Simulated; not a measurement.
# V4Ga10, a composed functional: a self-consistent calculation at fixed positions

Program: an electronic-structure code (development build), plane waves with its own PAW datasets. The cell is strained, with displaced atoms. It was generated, and needn't be a real material.

## Input

Lengths are in Å, energies in eV and positions fractional. Keys for the starting density, mixing and convergence are left out.

```yaml
crystal:
  lattice:
    - [9.176312, -0.001987, 1.6e-05]
    - [-0.001987, 9.176636, -0.0025]
    - [5.0e-06, -0.000751, 2.752812]
  atoms:
    - { symbol: V, position: [0.327414, 0.83895, 0.527135] }
    - { symbol: V, position: [0.208076, 0.35241, 0.518049] }
    - { symbol: V, position: [0.676257, 0.154443, 0.509785] }
    - { symbol: V, position: [0.80387, 0.648944, 0.49586] }
    - { symbol: Ga, position: [0.283859, 0.54273, 0.050016] }
    - { symbol: Ga, position: [0.454765, 0.295867, 0.013037] }
    - { symbol: Ga, position: [0.699118, 0.432076, 0.99944] }
    - { symbol: Ga, position: [0.552093, 0.693887, 0.044104] }
    - { symbol: Ga, position: [0.778334, 0.926805, 0.016331] }
    - { symbol: Ga, position: [0.932033, 0.237758, 0.04866] }
    - { symbol: Ga, position: [0.193123, 0.069802, 0.161036] }
    - { symbol: Ga, position: [0.060104, 0.771244, 0.908449] }
    - { symbol: Ga, position: [0.467309, 0.969405, 0.991022] }
    - { symbol: Ga, position: [0.990212, 0.50551, 0.013034] }
kpoints:
  mp_grid: { grid: [2, 2, 6], shift: [0.0, 0.0, 0.0] }
magnetization:
  spin_polarized: false
scf:
  occupations: { method: fermi_dirac, width: 0.1432 }
  lower_state_search: "off"
hamiltonian:
  pseudopotentials: { kind: paw }
  xc: { exchange: r2scan, correlation: pbe }
basis:
  ecutwfc: 500
```

## Result

- Free energy: -49563.6392 eV per cell, -3540.2599 eV per atom (its zero depends on the PAW datasets)
- Energy extrapolated to zero smearing: -49563.4116 eV per cell
- Valence electrons: 182
- k-points at the start of the run: 16
- Spin: not polarised

Electrons near each atom are the smooth valence density's integral over a sphere (radii in Å: V 1.40, Ga 1.40). The spheres may overlap, only waves up to 11 Å⁻¹ are summed, and the values aren't ionic charges.

| Atom | Electrons |
|---|---|
| V 1 | 12.43 |
| V 2 | 12.29 |
| V 3 | 12.01 |
| V 4 | 12.23 |
| Ga 5 | 12.34 |
| Ga 6 | 12.16 |
| Ga 7 | 12.23 |
| Ga 8 | 12.10 |
| Ga 9 | 11.99 |
| Ga 10 | 12.05 |
| Ga 11 | 11.96 |
| Ga 12 | 11.99 |
| Ga 13 | 12.55 |
| Ga 14 | 12.40 |

Long-wave Fourier components of the smooth valence density, as its integral over the cell times exp(-iG·r), in electrons:

| h k l | d, Å | Re | Im |
|---|---|---|---|
| 0 1 0 | 9.177 | -7.52 | 1.21 |
| 1 0 0 | 9.176 | -4.56 | -0.60 |
| 1 -1 0 | 6.490 | -12.6 | -0.83 |
| 1 1 0 | 6.487 | -12.1 | -2.54 |
| 0 2 0 | 4.588 | -2.05 | 6.08 |
| 2 0 0 | 4.588 | -13.1 | 2.01 |
| 1 -2 0 | 4.105 | -13.2 | 2.23 |
| 2 -1 0 | 4.104 | 5.07 | -2.18 |
| 1 2 0 | 4.103 | 12.2 | -9.75 |
| 2 1 0 | 4.103 | -5.87 | 3.86 |
| 2 -2 0 | 3.245 | -12.1 | 0.90 |
| 2 2 0 | 3.244 | -31.9 | 0.41 |
| 0 3 0 | 3.059 | 2.15 | 4.64 |
| 3 0 0 | 3.059 | 0.73 | -2.93 |

This state isn't known to be the ground state.
